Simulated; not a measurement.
# InC2O2, r2SCAN: a self-consistent calculation at fixed positions

Program: an electronic-structure code (development build), plane waves with its own PAW datasets. The system is an isolated atom, molecule or cluster in a periodic box.

## Input

Lengths are in Å, energies in eV and positions fractional. Keys for the starting density, mixing and convergence are left out.

```yaml
crystal:
  lattice:
    - [14.213832, 0.0, 0.0]
    - [0.0, 14.213832, 0.0]
    - [0.0, 0.0, 14.213832]
  atoms:
    - { symbol: In, position: [0.5, 0.5, 0.5] }
    - { symbol: C, position: [0.5, 0.5, 0.645287881] }
    - { symbol: O, position: [0.5, 0.5, 0.726194989] }
    - { symbol: C, position: [0.5, 0.5, 0.354712119] }
    - { symbol: O, position: [0.5, 0.5, 0.273805011] }
kpoints:
  mp_grid: { grid: [1, 1, 1], shift: [0.0, 0.0, 0.0] }
magnetization:
  spin_polarized: false
scf:
  occupations: { method: gaussian, width: 0.074 }
  lower_state_search: "off"
hamiltonian:
  pseudopotentials: { kind: paw }
  xc: r2scan
basis:
  ecutwfc: 500
```

## Result

- Free energy: -7243.4683 eV per cell, -1448.6937 eV per atom (its zero depends on the PAW datasets)
- Energy extrapolated to zero smearing: -7243.4350 eV per cell
- Valence electrons: 33
- k-points at the start of the run: 1
- Spin: not polarised

Electrons near each atom are the smooth valence density's integral over a sphere (radii in Å: In 1.40, C 1.06, O 0.95). The spheres may overlap, only waves up to 11 Å⁻¹ are summed, and the values aren't ionic charges.

| Atom | Electrons |
|---|---|
| In 1 | 11.53 |
| C 2 | 4.79 |
| O 3 | 5.99 |
| C 4 | 4.79 |
| O 5 | 5.99 |

Long-wave Fourier components of the smooth valence density, as its integral over the cell times exp(-iG·r), in electrons:

| h k l | d, Å | Re | Im |
|---|---|---|---|
| 0 0 1 | 14.214 | -19.0 | 0.00 |
| 0 1 0 | 14.214 | -32.2 | 0.00 |
| 1 0 0 | 14.214 | -32.2 | 0.00 |
| 0 1 1 | 10.051 | 18.4 | 0.00 |
| 0 1 -1 | 10.051 | 18.4 | 0.00 |
| 1 0 1 | 10.051 | 18.4 | 0.00 |
| 1 0 -1 | 10.051 | 18.4 | 0.00 |
| 1 1 0 | 10.051 | 31.4 | 0.00 |
| 1 -1 0 | 10.051 | 31.4 | 0.00 |
| 1 1 1 | 8.206 | -17.9 | 0.00 |
| 1 1 -1 | 8.206 | -17.9 | 0.00 |
| 1 -1 1 | 8.206 | -17.9 | 0.00 |
| 1 -1 -1 | 8.206 | -17.9 | 0.00 |
| 0 0 2 | 7.107 | -1.17 | 0.00 |

This state isn't known to be the ground state.
